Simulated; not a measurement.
# Ni2F4, r2SCAN0: a self-consistent calculation at fixed positions

Program: an electronic-structure code (development build), plane waves with its own PAW datasets. The cell is a known structure type with other elements put in, then strained and with its atoms displaced. It was generated, and needn't be a real material.

## Input

Lengths are in Å, energies in eV and positions fractional. Keys for the starting density, mixing and convergence are left out.

```yaml
crystal:
  lattice:
    - [3.253842, -0.014281, -0.112658]
    - [-0.019719, 4.484779, 0.005742]
    - [0.373273, 0.003445, 4.065372]
  atoms:
    - { symbol: Ni, position: [0.972811, 0.02745, 0.946649], spin: 2.0 }
    - { symbol: Ni, position: [0.559705, 0.515708, 0.524766], spin: -2.0 }
    - { symbol: F, position: [0.980803, 0.311416, 0.35303] }
    - { symbol: F, position: [0.503306, 0.79985, 0.211886] }
    - { symbol: F, position: [0.110868, 0.748826, 0.671785] }
    - { symbol: F, position: [0.476251, 0.224193, 0.824073] }
kpoints:
  mp_grid: { grid: [3, 2, 3], shift: [0, 0, 0] }
magnetization:
  spin_polarized: true
scf:
  occupations: { method: fermi_dirac, width: 0.0276 }
hamiltonian:
  pseudopotentials: { kind: paw }
  xc: r2scan0
basis:
  ecutwfc: 500
```

## Result

The hybrid ran on the mesh above. Its free energy and density were then corrected to a 6×4×5 mesh, by adding the change that an r2SCAN run showed between the two meshes.

- Free energy: -14925.1161 eV per cell, -2487.5194 eV per atom (its zero depends on the PAW datasets)
- Valence electrons: 64
- k-points at the start of the run: 10
- Spin: collinear
- Total spin moment of the cell: about 0.0 μB

Electrons near each atom are the smooth valence density's integral over a sphere (radii in Å: Ni 1.38, F 0.96). The spheres may overlap, only waves up to 11 Å⁻¹ are summed, and the values aren't ionic charges. The spin moments are the program's own, from other spheres that don't overlap.

| Atom | Electrons | Spin moment, μB |
|---|---|---|
| Ni 1 | 18.06 | 1.69 |
| Ni 2 | 18.61 | -1.69 |
| F 3 | 6.86 | -0.04 |
| F 4 | 6.83 | 0.01 |
| F 5 | 6.92 | -0.01 |
| F 6 | 6.90 | 0.03 |

Long-wave Fourier components of the smooth valence density, as its integral over the cell times exp(-iG·r), in electrons:

| h k l | d, Å | Re | Im |
|---|---|---|---|
| 0 1 0 | 4.485 | 0.38 | -0.84 |
| 0 0 1 | 4.076 | -3.10 | 7.21 |
| 1 0 0 | 3.250 | -0.56 | 3.74 |
| 0 1 1 | 3.020 | 29.3 | -1.12 |
| 0 1 -1 | 3.013 | 26.1 | -7.22 |
| 1 -1 0 | 2.643 | 16.7 | 1.17 |
| 1 1 0 | 2.621 | 22.4 | -6.72 |
| 1 0 1 | 2.615 | 17.6 | 0.44 |
| 1 0 -1 | 2.474 | 11.8 | -3.71 |
| 1 -1 1 | 2.265 | 15.4 | 10.7 |
| 1 1 1 | 2.253 | -14.7 | 16.2 |
| 0 2 0 | 2.242 | 6.36 | -1.86 |
| 1 -1 -1 | 2.173 | -11.6 | -0.62 |
| 1 1 -1 | 2.159 | 12.4 | -1.91 |

This state isn't known to be the ground state.
